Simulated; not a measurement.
# La2Cd4N4, PBE: a self-consistent calculation at fixed positions

Program: an electronic-structure code (development build), plane waves with its own PAW datasets. The cell is a known structure type with other elements put in, then strained and with its atoms displaced. It was generated, and needn't be a real material.

## Input

Lengths are in Å, energies in eV and positions fractional. Keys for the starting density, mixing and convergence are left out.

```yaml
crystal:
  lattice:
    - [6.481495, -0.043699, 0.145545]
    - [-0.043699, 6.29328, -0.015285]
    - [0.106658, -0.011201, 4.779585]
  atoms:
    - { symbol: La, position: [0.010238, 0.020544, 0.985066] }
    - { symbol: La, position: [0.524192, 0.473703, 0.997866] }
    - { symbol: Cd, position: [0.360151, 0.835738, 0.495475] }
    - { symbol: Cd, position: [0.116845, 0.336263, 0.495842] }
    - { symbol: Cd, position: [0.595244, 0.175176, 0.500107] }
    - { symbol: Cd, position: [0.872269, 0.643194, 0.483376] }
    - { symbol: "N", position: [0.15525, 0.666522, 0.475175] }
    - { symbol: "N", position: [0.339699, 0.169835, 0.461543] }
    - { symbol: "N", position: [0.844259, 0.332574, 0.519253] }
    - { symbol: "N", position: [0.62665, 0.853951, 0.484627] }
kpoints:
  mp_grid: { grid: [3, 3, 4], shift: [0.5, 0.5, 0.0] }
magnetization:
  spin_polarized: false
scf:
  occupations: { method: fermi_dirac }
  lower_state_search: "off"
hamiltonian:
  pseudopotentials: { kind: paw }
  xc: pbe
basis:
  ecutwfc: 420
```

## Result

- Free energy: -47036.2141 eV per cell, -4703.6214 eV per atom (its zero depends on the PAW datasets)
- Energy extrapolated to zero smearing: -47036.1001 eV per cell
- Valence electrons: 122
- k-points at the start of the run: 19
- Spin: not polarised

Electrons near each atom are the smooth valence density's integral over a sphere (radii in Å: La 1.40, Cd 1.40, N 1.02). The spheres may overlap, only waves up to 11 Å⁻¹ are summed, and the values aren't ionic charges.

| Atom | Electrons |
|---|---|
| La 1 | 8.12 |
| La 2 | 8.15 |
| Cd 3 | 20.45 |
| Cd 4 | 20.17 |
| Cd 5 | 20.27 |
| Cd 6 | 19.71 |
| N 7 | 5.31 |
| N 8 | 5.40 |
| N 9 | 5.22 |
| N 10 | 5.10 |

Long-wave Fourier components of the smooth valence density, as its integral over the cell times exp(-iG·r), in electrons:

| h k l | d, Å | Re | Im |
|---|---|---|---|
| 1 0 0 | 6.476 | -0.94 | -2.67 |
| 0 1 0 | 6.293 | -2.63 | -4.72 |
| 0 0 1 | 4.776 | -70.5 | -3.54 |
| 1 -1 0 | 4.544 | -18.4 | -6.72 |
| 1 1 0 | 4.483 | -16.4 | -3.75 |
| 1 0 1 | 3.929 | -0.01 | 3.46 |
| 0 1 -1 | 3.812 | 0.40 | -0.51 |
| 0 1 1 | 3.796 | 4.05 | 1.07 |
| 1 0 -1 | 3.764 | 1.81 | 3.30 |
| 1 -1 1 | 3.350 | 34.8 | 3.38 |
| 1 1 1 | 3.315 | 35.1 | 4.90 |
| 2 0 0 | 3.238 | 7.61 | -1.57 |
| 1 -1 -1 | 3.237 | 36.9 | 2.90 |
| 1 1 -1 | 3.224 | 32.9 | -1.87 |

This state isn't known to be the ground state.
